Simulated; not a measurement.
# Na12Fe2, r2SCAN: a self-consistent calculation at fixed positions

Program: an electronic-structure code (development build), plane waves with its own PAW datasets. The cell is a known structure type with other elements put in, at an estimated volume. It was generated, and needn't be a real material.

## Input

Lengths are in Å, energies in eV and positions fractional. Keys for the starting density, mixing and convergence are left out.

```yaml
crystal:
  lattice:
    - [0.0, 0.0, 5.054989]
    - [4.960612, -4.960612, 2.527495]
    - [4.960612, 4.960612, -2.527495]
  atoms:
    - { symbol: Na, position: [0.1032, 0.1108, 0.3172] }
    - { symbol: Na, position: [0.214, 0.6828, 0.1108] }
    - { symbol: Na, position: [0.8968, 0.8892, 0.6828] }
    - { symbol: Na, position: [0.786, 0.3172, 0.8892] }
    - { symbol: Na, position: [0.3968, 0.3172, 0.1108] }
    - { symbol: Na, position: [0.286, 0.1108, 0.6828] }
    - { symbol: Na, position: [0.6032, 0.6828, 0.8892] }
    - { symbol: Na, position: [0.714, 0.8892, 0.3172] }
    - { symbol: Na, position: [0.9053, 0.5, 0.3106] }
    - { symbol: Na, position: [0.4053, 0.6894, 0.5] }
    - { symbol: Na, position: [0.0947, 0.5, 0.6894] }
    - { symbol: Na, position: [0.5947, 0.3106, 0.5] }
    - { symbol: Fe, position: [0.25, 0.0, 0.0] }
    - { symbol: Fe, position: [0.75, 0.0, 0.0] }
kpoints:
  mp_grid: { grid: [4, 3, 3], shift: [0.0, 0.5, 0.5] }
magnetization:
  spin_polarized: false
scf:
  occupations: { method: fermi_dirac }
  lower_state_search: "off"
hamiltonian:
  pseudopotentials: { kind: paw }
  xc: r2scan
basis:
  ecutwfc: 500
```

## Result

- Free energy: -26821.0302 eV per cell, -1915.7879 eV per atom (its zero depends on the PAW datasets)
- Energy extrapolated to zero smearing: -26820.8370 eV per cell
- Valence electrons: 140
- k-points at the start of the run: 14
- Spin: not polarised

Electrons near each atom are the smooth valence density's integral over a sphere (radii in Å: Na 1.40, Fe 1.40). The spheres may overlap, only waves up to 11 Å⁻¹ are summed, and the values aren't ionic charges.

| Atom | Electrons |
|---|---|
| Na 1 | 8.54 |
| Na 2 | 8.54 |
| Na 3 | 8.54 |
| Na 4 | 8.54 |
| Na 5 | 8.54 |
| Na 6 | 8.54 |
| Na 7 | 8.54 |
| Na 8 | 8.54 |
| Na 9 | 8.48 |
| Na 10 | 8.48 |
| Na 11 | 8.48 |
| Na 12 | 8.48 |
| Fe 13 | 15.57 |
| Fe 14 | 15.57 |

Long-wave Fourier components of the smooth valence density, as its integral over the cell times exp(-iG·r), in electrons:

| h k l | d, Å | Re | Im |
|---|---|---|---|
| 0 0 1 | 7.015 | 19.2 | 0.00 |
| 0 1 0 | 7.015 | 19.2 | 0.00 |
| 0 1 -1 | 4.961 | 20.3 | 0.00 |
| 0 1 1 | 4.961 | 20.3 | 0.00 |
| 0 0 2 | 3.508 | 15.0 | 0.00 |
| 0 2 0 | 3.508 | 15.0 | 0.00 |
| 1 0 1 | 3.335 | -4.27 | 0.00 |
| 1 -1 0 | 3.335 | 4.27 | 0.00 |
| 1 0 -2 | 3.335 | 4.26 | 0.00 |
| 1 1 1 | 3.335 | 4.27 | 0.00 |
| 1 1 -2 | 3.335 | -4.27 | 0.00 |
| 1 2 0 | 3.335 | -4.26 | 0.00 |
| 1 2 -1 | 3.335 | 4.27 | 0.00 |
| 1 -1 -1 | 3.335 | -4.27 | 0.00 |

This state isn't known to be the ground state.
